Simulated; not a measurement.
# Cd2Cr2O8, a composed functional: a self-consistent calculation at fixed positions

Program: an electronic-structure code (development build), plane waves with its own PAW datasets. The cell is strained, with displaced atoms. It was generated, and needn't be a real material.

## Input

Lengths are in Å, energies in eV and positions fractional. Keys for the starting density, mixing and convergence are left out.

```yaml
crystal:
  lattice:
    - [2.737246, 4.35199, -0.071099]
    - [2.806251, -4.396908, -0.044058]
    - [0.140468, 0.021471, -6.746369]
  atoms:
    - { symbol: Cd, position: [0.999386, 0.993996, 0.0086] }
    - { symbol: Cd, position: [0.012708, 0.007911, 0.495313] }
    - { symbol: Cr, position: [0.352717, 0.631879, 0.755407] }
    - { symbol: Cr, position: [0.63562, 0.349498, 0.256645] }
    - { symbol: O, position: [0.23775, 0.758516, 0.965148] }
    - { symbol: O, position: [0.766396, 0.240903, 0.475089] }
    - { symbol: O, position: [0.760325, 0.239733, 0.024777] }
    - { symbol: O, position: [0.25217, 0.746875, 0.536222] }
    - { symbol: O, position: [0.25841, 0.300917, 0.751889] }
    - { symbol: O, position: [0.746706, 0.725332, 0.235053] }
    - { symbol: O, position: [0.286506, 0.240758, 0.235939] }
    - { symbol: O, position: [0.724884, 0.755288, 0.744919] }
kpoints:
  mp_grid: { grid: [4, 4, 3], shift: [0.0, 0.0, 0.0] }
magnetization:
  spin_polarized: false
scf:
  occupations: { method: fermi_dirac, width: 0.0374 }
  lower_state_search: "off"
hamiltonian:
  pseudopotentials: { kind: paw }
  xc: { exchange: rpbe, correlation: vwn5 }
basis:
  ecutwfc: 420
```

## Result

- Free energy: -28066.1647 eV per cell, -2338.8471 eV per atom (its zero depends on the PAW datasets)
- Energy extrapolated to zero smearing: -28066.1647 eV per cell
- Valence electrons: 116
- k-points at the start of the run: 26
- Spin: not polarised

Electrons near each atom are the smooth valence density's integral over a sphere (radii in Å: Cd 1.40, Cr 1.40, O 0.95). The spheres may overlap, only waves up to 11 Å⁻¹ are summed, and the values aren't ionic charges.

| Atom | Electrons |
|---|---|
| Cd 1 | 18.96 |
| Cd 2 | 18.79 |
| Cr 3 | 15.95 |
| Cr 4 | 15.09 |
| O 5 | 5.64 |
| O 6 | 5.59 |
| O 7 | 5.55 |
| O 8 | 5.61 |
| O 9 | 5.82 |
| O 10 | 5.67 |
| O 11 | 5.77 |
| O 12 | 5.69 |

Long-wave Fourier components of the smooth valence density, as the integral over the cell of the density times exp(-iG·r), in electrons:

| h k l | d, Å | Re | Im |
|---|---|---|---|
| 0 0 1 | 6.742 | 0.84 | -0.67 |
| 0 1 0 | 4.715 | 17.5 | -0.69 |
| 1 0 0 | 4.646 | 17.4 | -1.64 |
| 1 -1 0 | 4.374 | 27.2 | 0.28 |
| 0 1 1 | 3.923 | -20.1 | -1.47 |
| 1 0 1 | 3.897 | 20.5 | -0.07 |
| 0 1 -1 | 3.807 | 20.5 | 4.95 |
| 1 0 -1 | 3.759 | -19.7 | 1.08 |
| 1 -1 1 | 3.681 | -23.2 | -1.94 |
| 1 -1 -1 | 3.658 | 24.7 | 1.00 |
| 0 0 2 | 3.371 | 7.87 | -1.24 |
| 0 1 2 | 2.784 | 39.5 | -1.35 |
| 1 0 2 | 2.780 | 39.7 | -1.25 |
| 1 1 0 | 2.770 | 43.0 | 1.46 |

This state isn't known to be the ground state. Spin polarisation was switched off, and a magnetic state may lie much lower.
